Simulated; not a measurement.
# Sr2Sc4P8, PBE: a self-consistent calculation at fixed positions

Program: an electronic-structure code (development build), plane waves with its own PAW datasets. The cell is a known structure type with other elements put in, at an estimated volume. It was generated, and needn't be a real material.

## Input

Lengths are in Å, energies in eV and positions fractional. Keys for the starting density, mixing and convergence are left out.

```yaml
crystal:
  lattice:
    - [-5.43175, 0.0, 0.0]
    - [2.715875, 0.0, 9.91492]
    - [2.715875, 4.99985, 0.0]
  atoms:
    - { symbol: Sr, position: [0.625, 0.25, 0.25] }
    - { symbol: Sr, position: [0.375, 0.75, 0.75] }
    - { symbol: Sc, position: [0.00541, 0.01082, 0.25] }
    - { symbol: Sc, position: [0.24459, 0.48918, 0.25] }
    - { symbol: Sc, position: [0.99459, 0.98918, 0.75] }
    - { symbol: Sc, position: [0.75541, 0.51082, 0.75] }
    - { symbol: P, position: [0.32329, 0.13734, 0.63626] }
    - { symbol: P, position: [0.81405, 0.13734, 0.86374] }
    - { symbol: P, position: [0.04969, 0.36266, 0.86374] }
    - { symbol: P, position: [0.31297, 0.36266, 0.63626] }
    - { symbol: P, position: [0.67671, 0.86266, 0.36374] }
    - { symbol: P, position: [0.18595, 0.86266, 0.13626] }
    - { symbol: P, position: [0.95031, 0.63734, 0.13626] }
    - { symbol: P, position: [0.68703, 0.63734, 0.36374] }
kpoints:
  mp_grid: { grid: [4, 2, 4], shift: [0.0, 0.5, 0.5] }
magnetization:
  spin_polarized: false
scf:
  occupations: { method: cold, width: 0.0358 }
  lower_state_search: "off"
hamiltonian:
  pseudopotentials: { kind: paw }
  xc: pbe
basis:
  ecutwfc: 420
```

## Result

- Free energy: -21680.7157 eV per cell, -1548.6226 eV per atom (its zero depends on the PAW datasets)
- Energy extrapolated to zero smearing: -21680.7160 eV per cell
- Valence electrons: 104
- k-points at the start of the run: 10
- Spin: not polarised

Electrons near each atom are the smooth valence density's integral over a sphere (radii in Å: Sr 1.40, Sc 1.40, P 1.39). The spheres may overlap, only waves up to 11 Å⁻¹ are summed, and the values aren't ionic charges.

| Atom | Electrons |
|---|---|
| Sr 1 | 8.04 |
| Sr 2 | 8.04 |
| Sc 3 | 10.36 |
| Sc 4 | 10.36 |
| Sc 5 | 10.36 |
| Sc 6 | 10.36 |
| P 7 | 4.91 |
| P 8 | 4.91 |
| P 9 | 4.91 |
| P 10 | 4.91 |
| P 11 | 4.91 |
| P 12 | 4.91 |
| P 13 | 4.91 |
| P 14 | 4.91 |

Long-wave Fourier components of the smooth valence density, as its integral over the cell times exp(-iG·r), in electrons:

| h k l | d, Å | Re | Im |
|---|---|---|---|
| 0 2 0 | 4.957 | 16.4 | 0.00 |
| 1 0 0 | 4.641 | 11.4 | 0.00 |
| 1 0 -1 | 4.641 | 11.4 | 0.00 |
| 1 -1 0 | 4.641 | 11.4 | 0.00 |
| 1 -1 -1 | 4.641 | -11.4 | 0.00 |
| 0 1 1 | 4.464 | -0.89 | 0.00 |
| 0 1 -1 | 4.464 | 0.89 | 0.00 |
| 1 1 0 | 3.870 | 15.1 | 0.00 |
| 1 1 -1 | 3.870 | -15.1 | 0.00 |
| 1 -2 0 | 3.870 | 15.1 | 0.00 |
| 1 -2 -1 | 3.870 | 15.1 | 0.00 |
| 1 2 0 | 3.050 | 26.1 | 0.00 |
| 1 2 -1 | 3.050 | 26.1 | 0.00 |
| 1 -3 0 | 3.050 | 26.1 | 0.00 |

This state isn't known to be the ground state.
